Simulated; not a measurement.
# Pd4Pb2La4, r2SCAN: a self-consistent calculation at fixed positions

Program: an electronic-structure code (development build), plane waves with its own PAW datasets. The cell matches entry 1532870 of the Crystallography Open Database, at 1.047 times its volume per atom.

## Input

Lengths are in Å, energies in eV and positions fractional. Keys for the starting density, mixing and convergence are left out.

```yaml
crystal:
  lattice:
    - [8.072912, 0.0, 0.0]
    - [0.0, 8.072912, 0.0]
    - [0.0, 0.0, 3.993965]
  atoms:
    - { symbol: Pd, position: [0.3767, 0.8767, 0.0] }
    - { symbol: Pd, position: [0.1233, 0.3767, 0.0] }
    - { symbol: Pd, position: [0.6233, 0.1233, 0.0] }
    - { symbol: Pd, position: [0.8767, 0.6233, 0.0] }
    - { symbol: Pb, position: [0.0, 0.0, 0.0] }
    - { symbol: Pb, position: [0.5, 0.5, 0.0] }
    - { symbol: La, position: [0.1778, 0.6778, 0.5] }
    - { symbol: La, position: [0.3222, 0.1778, 0.5] }
    - { symbol: La, position: [0.8222, 0.3222, 0.5] }
    - { symbol: La, position: [0.6778, 0.8222, 0.5] }
kpoints:
  mp_grid: { grid: [3, 3, 5], shift: [0.0, 0.0, 0.0] }
magnetization:
  spin_polarized: false
scf:
  occupations: { method: cold, width: 0.049 }
  lower_state_search: "off"
hamiltonian:
  pseudopotentials: { kind: paw }
  xc: r2scan
basis:
  ecutwfc: 500
```

## Result

- Free energy: -76852.3338 eV per cell, -7685.2334 eV per atom (its zero depends on the PAW datasets)
- Energy extrapolated to zero smearing: -76852.3320 eV per cell
- Valence electrons: 144
- k-points at the start of the run: 9
- Spin: not polarised

Electrons near each atom are the smooth valence density's integral over a sphere (radii in Å: Pd 1.40, Pb 1.40, La 1.40). The spheres may overlap, only waves up to 11 Å⁻¹ are summed, and the values aren't ionic charges.

| Atom | Electrons |
|---|---|
| Pd 1 | 17.34 |
| Pd 2 | 17.34 |
| Pd 3 | 17.34 |
| Pd 4 | 17.34 |
| Pb 5 | 12.08 |
| Pb 6 | 12.08 |
| La 7 | 8.17 |
| La 8 | 8.17 |
| La 9 | 8.17 |
| La 10 | 8.17 |

Long-wave Fourier components of the smooth valence density, as its integral over the cell times exp(-iG·r), in electrons:

| h k l | d, Å | Re | Im |
|---|---|---|---|
| 1 1 0 | 5.708 | -15.4 | 0.00 |
| 1 -1 0 | 5.708 | -15.4 | 0.00 |
| 0 2 0 | 4.037 | 5.98 | 0.00 |
| 2 0 0 | 4.037 | 5.98 | 0.00 |
| 0 0 1 | 3.994 | 51.9 | 0.00 |
| 1 2 0 | 3.610 | 22.3 | 0.00 |
| 1 -2 0 | 3.610 | -22.3 | 0.00 |
| 2 1 0 | 3.610 | -22.3 | 0.00 |
| 2 -1 0 | 3.610 | 22.3 | 0.00 |
| 1 1 1 | 3.272 | -5.68 | 0.00 |
| 1 1 -1 | 3.272 | -5.68 | 0.00 |
| 1 -1 1 | 3.272 | -5.68 | 0.00 |
| 1 -1 -1 | 3.272 | -5.68 | 0.00 |
| 2 2 0 | 2.854 | 19.8 | 0.00 |

This state isn't known to be the ground state.
